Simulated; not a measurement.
# Zn2Te2, HSE06 with spin-orbit coupling: a self-consistent calculation at fixed positions

Program: an electronic-structure code (development build), plane waves with its own PAW datasets. The cell is a known structure type with other elements put in, at an estimated volume. It was generated, and needn't be a real material.

## Input

Lengths are in Å, energies in eV and positions fractional. Keys for the starting density, mixing and convergence are left out.

```yaml
crystal:
  lattice:
    - [4.478634, 0.0, 0.0]
    - [-2.239317, 3.878616, 0.0]
    - [0.0, 0.0, 7.295044]
  atoms:
    - { symbol: Zn, position: [0.3333, 0.6667, 0.0] }
    - { symbol: Zn, position: [0.6666, 0.3333, 0.5] }
    - { symbol: Te, position: [0.3333, 0.6667, 0.37] }
    - { symbol: Te, position: [0.6666, 0.3333, 0.87] }
kpoints:
  mp_grid: { grid: [3, 3, 2], shift: [0, 0, 0] }
magnetization:
  noncollinear: true
  spin_orbit: true
scf:
  occupations: { method: fermi_dirac, width: 0.129 }
hamiltonian:
  pseudopotentials: { kind: paw_fr }
  xc: hse06
basis:
  ecutwfc: 420
```

## Result

The hybrid ran on the mesh above. Its free energy and density were then corrected to a 5×5×3 mesh, by adding the change that a PBE run showed between the two meshes.

- Free energy: -20603.5726 eV per cell, -5150.8931 eV per atom (its zero depends on the PAW datasets)
- Valence electrons: 56
- k-points at the start of the run: 8
- Spin: spinor wavefunctions, with every site's spin moment under 0.01 μB

Electrons near each atom are the smooth valence density's integral over a sphere (radii in Å: Zn 1.40, Te 1.40). The spheres may overlap, only waves up to 11 Å⁻¹ are summed, and the values aren't ionic charges.

| Atom | Electrons |
|---|---|
| Zn 1 | 11.04 |
| Zn 2 | 11.04 |
| Te 3 | 14.15 |
| Te 4 | 14.15 |

Long-wave Fourier components of the smooth valence density, as its integral over the cell times exp(-iG·r), in electrons:

| h k l | d, Å | Re | Im |
|---|---|---|---|
| 0 1 0 | 3.879 | -20.8 | 0.00 |
| 1 0 0 | 3.879 | -20.9 | -0.01 |
| 1 -1 0 | 3.879 | -20.9 | -0.01 |
| 0 0 2 | 3.647 | 17.1 | 21.8 |
| 0 1 1 | 3.425 | 13.2 | 3.15 |
| 0 1 -1 | 3.425 | -13.2 | 3.15 |
| 1 0 1 | 3.425 | -13.2 | -3.15 |
| 1 0 -1 | 3.425 | 13.2 | -3.14 |
| 1 -1 1 | 3.425 | 13.2 | 3.15 |
| 1 -1 -1 | 3.425 | -13.2 | 3.14 |
| 0 1 2 | 2.657 | -7.32 | -8.34 |
| 0 1 -2 | 2.657 | -7.32 | 8.34 |
| 1 0 2 | 2.657 | -7.33 | -8.34 |
| 1 0 -2 | 2.657 | -7.33 | 8.34 |

This state isn't known to be the ground state.
